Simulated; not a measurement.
# Ge2SrCd2, r2SCAN: a self-consistent calculation at fixed positions

Program: an electronic-structure code (development build), plane waves with its own PAW datasets. The cell is a crystal's, with a point defect. It was generated, and needn't be a real material.

## Input

Lengths are in Å, energies in eV and positions fractional. Keys for the starting density, mixing and convergence are left out.

```yaml
crystal:
  lattice:
    - [-0.054193, 4.56946, -0.01736]
    - [4.521233, -0.054193, -0.03694]
    - [2.280627, 2.279771, -5.575599]
  atoms:
    - { symbol: Ge, position: [0.004074, 0.994261, 0.985876] }
    - { symbol: Sr, position: [0.38411, 0.400552, 0.218407] }
    - { symbol: Ge, position: [0.588591, 0.609195, 0.782873] }
    - { symbol: Cd, position: [0.732598, 0.250612, 0.502176] }
    - { symbol: Cd, position: [0.254372, 0.745372, 0.511754] }
kpoints:
  mp_grid: { grid: [4, 4, 3], shift: [0.0, 0.0, 0.0] }
magnetization:
  spin_polarized: false
scf:
  occupations: { method: fermi_dirac }
  lower_state_search: "off"
hamiltonian:
  pseudopotentials: { kind: paw }
  xc: r2scan
basis:
  ecutwfc: 500
```

## Result

- Free energy: -28693.4072 eV per cell, -5738.6814 eV per atom (its zero depends on the PAW datasets)
- Energy extrapolated to zero smearing: -28693.3783 eV per cell
- Valence electrons: 78
- k-points at the start of the run: 26
- Spin: not polarised

Electrons near each atom are the smooth valence density's integral over a sphere (radii in Å: Ge 1.40, Sr 1.40, Cd 1.40). The spheres may overlap, only waves up to 11 Å⁻¹ are summed, and the values aren't ionic charges.

| Atom | Electrons |
|---|---|
| Ge 1 | 12.49 |
| Sr 2 | 8.40 |
| Ge 3 | 12.96 |
| Cd 4 | 18.86 |
| Cd 5 | 18.88 |

Long-wave Fourier components of the smooth valence density, as its integral over the cell times exp(-iG·r), in electrons:

| h k l | d, Å | Re | Im |
|---|---|---|---|
| 0 0 1 | 5.548 | -18.7 | 7.18 |
| 1 0 1 | 4.236 | 1.46 | -3.67 |
| 1 0 0 | 4.212 | -5.30 | 1.37 |
| 0 1 1 | 4.211 | -2.75 | -1.36 |
| 0 1 0 | 4.162 | -3.17 | 3.87 |
| 1 -1 0 | 3.252 | -3.11 | 0.41 |
| 1 1 1 | 3.175 | -3.12 | 1.82 |
| 0 1 2 | 2.886 | 16.8 | -2.76 |
| 1 0 2 | 2.886 | 13.1 | -2.28 |
| 1 0 -1 | 2.863 | 15.7 | 4.10 |
| 0 1 -1 | 2.839 | 16.5 | 3.96 |
| 1 -1 -1 | 2.813 | 38.2 | -4.12 |
| 1 -1 1 | 2.798 | 36.6 | 5.10 |
| 1 1 2 | 2.777 | 35.8 | 5.98 |

This state isn't known to be the ground state.
